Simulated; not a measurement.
# BiO, PBE: a self-consistent calculation at fixed positions

Program: an electronic-structure code (development build), plane waves with its own PAW datasets. The system is an isolated atom, molecule or cluster in a periodic box.

## Input

Lengths are in Å, energies in eV and positions fractional. Keys for the starting density, mixing and convergence are left out.

```yaml
crystal:
  lattice:
    - [9.852028, 0.0, 0.0]
    - [0.0, 8.589457, 0.0]
    - [0.0, 0.0, 8.554143]
  atoms:
    - { symbol: Bi, position: [0.231318, 0.425763, 0.142255] }
    - { symbol: O, position: [0.328896, 0.543184, 0.944506] }
kpoints:
  mp_grid: { grid: [1, 1, 1], shift: [0.0, 0.0, 0.0] }
magnetization:
  spin_polarized: false
scf:
  occupations: { method: fermi_dirac }
  lower_state_search: "off"
hamiltonian:
  pseudopotentials: { kind: paw }
  xc: pbe
basis:
  ecutwfc: 420
```

## Result

- Free energy: -12959.6722 eV per cell, -6479.8361 eV per atom (its zero depends on the PAW datasets)
- Energy extrapolated to zero smearing: -12959.5598 eV per cell
- Valence electrons: 21
- k-points at the start of the run: 1
- Spin: not polarised

Electrons near each atom are the smooth valence density's integral over a sphere (radii in Å: Bi 1.40, O 0.95). The spheres may overlap, only waves up to 11 Å⁻¹ are summed, and the values aren't ionic charges.

| Atom | Electrons |
|---|---|
| Bi 1 | 12.65 |
| O 2 | 5.32 |

Long-wave Fourier components of the smooth valence density, as its integral over the cell times exp(-iG·r), in electrons:

| h k l | d, Å | Re | Im |
|---|---|---|---|
| 1 0 0 | 9.852 | -1.36 | -18.9 |
| 0 1 0 | 8.589 | -17.8 | -4.34 |
| 0 0 1 | 8.554 | 14.1 | -8.27 |
| 1 1 0 | 6.474 | -2.80 | 14.7 |
| 1 -1 0 | 6.474 | 5.58 | 17.5 |
| 1 0 1 | 6.459 | -9.60 | -14.7 |
| 1 0 -1 | 6.459 | 6.16 | -10.5 |
| 0 1 1 | 6.061 | -16.9 | 4.62 |
| 0 1 -1 | 6.061 | -7.29 | -8.57 |
| 1 1 1 | 5.162 | 5.78 | 16.1 |
| 1 1 -1 | 5.162 | -6.39 | 3.50 |
| 1 -1 1 | 5.162 | 10.2 | 9.27 |
| 1 -1 -1 | 5.162 | -2.94 | 14.6 |
| 2 0 0 | 4.926 | -14.0 | 1.99 |

This state isn't known to be the ground state.
